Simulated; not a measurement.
# ZnN2Cl2, RPBE: a self-consistent calculation at fixed positions

Program: an electronic-structure code (development build), plane waves with its own PAW datasets. The cell is a known structure type with other elements put in, then strained and with its atoms displaced. It was generated, and needn't be a real material.

## Input

Lengths are in Å, energies in eV and positions fractional. Keys for the starting density, mixing and convergence are left out.

```yaml
crystal:
  lattice:
    - [3.942293, 4.044483, -0.018912]
    - [3.884628, -3.986819, -0.016728]
    - [0.01782, 0.001092, -3.968827]
  atoms:
    - { symbol: Zn, position: [0.009308, 0.064975, 0.937997] }
    - { symbol: "N", position: [0.246971, 0.73076, 0.007377] }
    - { symbol: "N", position: [0.738836, 0.25258, 0.036458] }
    - { symbol: Cl, position: [0.260339, 0.259882, 0.532444] }
    - { symbol: Cl, position: [0.768439, 0.794994, 0.523888] }
kpoints:
  mp_grid: { grid: [3, 3, 5], shift: [0.0, 0.5, 0.5] }
magnetization:
  spin_polarized: false
scf:
  occupations: { method: fermi_dirac }
  lower_state_search: "off"
hamiltonian:
  pseudopotentials: { kind: paw }
  xc: rpbe
basis:
  ecutwfc: 420
```

## Result

- Free energy: -6251.5675 eV per cell, -1250.3135 eV per atom (its zero depends on the PAW datasets)
- Energy extrapolated to zero smearing: -6251.3349 eV per cell
- Valence electrons: 36
- k-points at the start of the run: 23
- Spin: not polarised

Electrons near each atom are the smooth valence density's integral over a sphere (radii in Å: Zn 1.40, N 1.02, Cl 1.28). The spheres may overlap, only waves up to 11 Å⁻¹ are summed, and the values aren't ionic charges.

| Atom | Electrons |
|---|---|
| Zn 1 | 11.24 |
| N 2 | 4.06 |
| N 3 | 4.20 |
| Cl 4 | 6.05 |
| Cl 5 | 5.99 |

Long-wave Fourier components of the smooth valence density, as its integral over the cell times exp(-iG·r), in electrons:

| h k l | d, Å | Re | Im |
|---|---|---|---|
| 1 0 0 | 5.646 | 10.5 | -0.62 |
| 0 1 0 | 5.564 | 10.2 | -4.42 |
| 1 -1 0 | 4.015 | 10.6 | 4.07 |
| 0 0 1 | 3.969 | 7.07 | 4.20 |
| 1 1 0 | 3.913 | 7.12 | -1.08 |
| 1 0 1 | 3.257 | 8.63 | 2.86 |
| 0 1 1 | 3.240 | 6.94 | 0.12 |
| 1 0 -1 | 3.236 | 6.54 | -3.87 |
| 0 1 -1 | 3.222 | 5.10 | -6.24 |
| 1 -1 1 | 2.823 | -6.15 | 6.95 |
| 2 0 0 | 2.823 | -3.99 | -0.36 |
| 1 -1 -1 | 2.822 | -3.75 | -2.72 |
| 1 1 1 | 2.799 | 19.6 | -3.50 |
| 0 2 0 | 2.782 | -5.91 | -4.44 |

This state isn't known to be the ground state.
